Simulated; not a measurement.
# B2Na6S6, r2SCAN: a self-consistent calculation at fixed positions

Program: an electronic-structure code (development build), plane waves with its own PAW datasets. The cell is disordered. It was generated, and needn't be a real material.

## Input

Lengths are in Å, energies in eV and positions fractional. Keys for the starting density, mixing and convergence are left out.

```yaml
crystal:
  lattice:
    - [6.468555, 0.5709, -0.921216]
    - [-0.175125, 6.099624, -0.509502]
    - [-0.501787, 0.785761, 7.435359]
  atoms:
    - { symbol: B, position: [0.774154, 0.725644, 0.12022] }
    - { symbol: B, position: [0.56914, 0.611245, 0.287017] }
    - { symbol: Na, position: [0.652682, 0.125751, 0.797454] }
    - { symbol: Na, position: [0.236824, 0.047487, 0.40353] }
    - { symbol: Na, position: [0.163622, 0.5387, 0.233756] }
    - { symbol: Na, position: [0.895861, 0.560427, 0.827928] }
    - { symbol: S, position: [0.601827, 0.785674, 0.553696] }
    - { symbol: S, position: [0.911965, 0.30919, 0.512182] }
    - { symbol: Na, position: [0.310418, 0.529204, 0.666027] }
    - { symbol: Na, position: [0.318381, 0.893842, 0.980788] }
    - { symbol: S, position: [0.829536, 0.26766, 0.178823] }
    - { symbol: S, position: [0.940234, 0.760343, 0.469758] }
    - { symbol: S, position: [0.631122, 0.988151, 0.280839] }
    - { symbol: S, position: [0.482372, 0.414798, 0.032103] }
kpoints:
  mp_grid: { grid: [3, 3, 3], shift: [0.5, 0.5, 0.5] }
magnetization:
  spin_polarized: false
scf:
  occupations: { method: fermi_dirac, width: 0.0314 }
  lower_state_search: "off"
hamiltonian:
  pseudopotentials: { kind: paw }
  xc: r2scan
basis:
  ecutwfc: 500
```

## Result

- Free energy: -14675.0741 eV per cell, -1048.2196 eV per atom (its zero depends on the PAW datasets)
- Energy extrapolated to zero smearing: -14675.0644 eV per cell
- Valence electrons: 96
- k-points at the start of the run: 14
- Spin: not polarised

Electrons near each atom are the smooth valence density's integral over a sphere (radii in Å: B 1.15, Na 1.40, S 1.32). The spheres may overlap, only waves up to 11 Å⁻¹ are summed, and the values aren't ionic charges.

| Atom | Electrons |
|---|---|
| B 1 | 2.22 |
| B 2 | 2.30 |
| Na 3 | 8.24 |
| Na 4 | 8.29 |
| Na 5 | 8.35 |
| Na 6 | 8.28 |
| S 7 | 5.35 |
| S 8 | 5.13 |
| Na 9 | 8.30 |
| Na 10 | 8.21 |
| S 11 | 5.23 |
| S 12 | 5.21 |
| S 13 | 5.28 |
| S 14 | 5.24 |

Long-wave Fourier components of the smooth valence density, as the integral over the cell of the density times exp(-iG·r), in electrons:

| h k l | d, Å | Re | Im |
|---|---|---|---|
| 0 0 1 | 7.342 | -3.31 | -3.64 |
| 1 0 0 | 6.412 | -2.59 | 0.13 |
| 0 1 0 | 6.104 | -6.18 | 5.46 |
| 1 0 -1 | 5.389 | -1.49 | 6.02 |
| 0 1 1 | 4.785 | -3.14 | -6.23 |
| 0 1 -1 | 4.607 | -2.96 | 3.48 |
| 1 1 0 | 4.600 | -5.15 | 2.51 |
| 1 0 1 | 4.415 | -12.9 | -1.95 |
| 1 -1 0 | 4.261 | -17.5 | 2.59 |
| 1 1 -1 | 4.114 | 9.85 | 0.84 |
| 1 -1 -1 | 3.969 | -11.9 | -3.29 |
| 1 1 1 | 3.713 | -1.77 | 2.06 |
| 0 0 2 | 3.671 | -4.85 | 5.20 |
| 1 0 -2 | 3.500 | 0.24 | -11.4 |

This state isn't known to be the ground state.
